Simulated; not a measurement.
# PtRb2Cl6, PBE: a self-consistent calculation at fixed positions

Program: an electronic-structure code (development build), plane waves with its own PAW datasets. The cell is strained, with displaced atoms. It was generated, and needn't be a real material.

## Input

Lengths are in Å, energies in eV and positions fractional. Keys for the starting density, mixing and convergence are left out.

```yaml
crystal:
  lattice:
    - [0.032692, 4.925312, 4.939606]
    - [4.762726, 0.073625, 4.898672]
    - [4.939162, 5.060813, -0.10281]
  atoms:
    - { symbol: Pt, position: [0.95868, 0.001599, 0.041356] }
    - { symbol: Rb, position: [0.278678, 0.23247, 0.235524] }
    - { symbol: Rb, position: [0.734765, 0.771383, 0.715389] }
    - { symbol: Cl, position: [0.729909, 0.239053, 0.255844] }
    - { symbol: Cl, position: [0.243105, 0.765223, 0.246006] }
    - { symbol: Cl, position: [0.242012, 0.744854, 0.763114] }
    - { symbol: Cl, position: [0.80502, 0.242221, 0.766537] }
    - { symbol: Cl, position: [0.223215, 0.262847, 0.749115] }
    - { symbol: Cl, position: [0.711099, 0.790309, 0.235655] }
kpoints:
  mp_grid: { grid: [3, 3, 3], shift: [0.5, 0.5, 0.5] }
magnetization:
  spin_polarized: false
scf:
  occupations: { method: fermi_dirac, width: 0.0107 }
  lower_state_search: "off"
hamiltonian:
  pseudopotentials: { kind: paw }
  xc: pbe
basis:
  ecutwfc: 420
```

## Result

- Free energy: -25544.2472 eV per cell, -2838.2497 eV per atom (its zero depends on the PAW datasets)
- Energy extrapolated to zero smearing: -25544.2472 eV per cell
- Valence electrons: 78
- k-points at the start of the run: 14
- Spin: not polarised

Electrons near each atom are the smooth valence density's integral over a sphere (radii in Å: Pt 1.40, Rb 1.40, Cl 1.28). The spheres may overlap, only waves up to 11 Å⁻¹ are summed, and the values aren't ionic charges.

| Atom | Electrons |
|---|---|
| Pt 1 | 17.15 |
| Rb 2 | 7.47 |
| Rb 3 | 7.46 |
| Cl 4 | 6.34 |
| Cl 5 | 6.20 |
| Cl 6 | 6.15 |
| Cl 7 | 6.35 |
| Cl 8 | 6.13 |
| Cl 9 | 6.25 |

Long-wave Fourier components of the smooth valence density, as its integral over the cell times exp(-iG·r), in electrons:

| h k l | d, Å | Re | Im |
|---|---|---|---|
| 0 0 1 | 5.841 | 15.5 | -3.99 |
| 1 1 1 | 5.681 | 19.5 | -0.44 |
| 1 0 0 | 5.630 | 14.2 | 3.34 |
| 0 1 0 | 5.565 | 18.9 | -0.32 |
| 1 1 0 | 4.969 | 11.7 | 3.54 |
| 1 0 1 | 4.953 | 13.0 | 3.62 |
| 0 1 1 | 4.830 | 11.8 | -7.54 |
| 1 1 2 | 3.534 | 13.1 | 2.28 |
| 0 1 -1 | 3.528 | 13.1 | 4.00 |
| 1 0 -1 | 3.514 | 11.7 | 0.62 |
| 2 1 1 | 3.488 | 14.0 | 5.26 |
| 1 2 1 | 3.414 | 13.1 | -1.69 |
| 1 -1 0 | 3.387 | 12.1 | 6.48 |
| 1 0 2 | 3.034 | 11.8 | -1.44 |

This state isn't known to be the ground state.
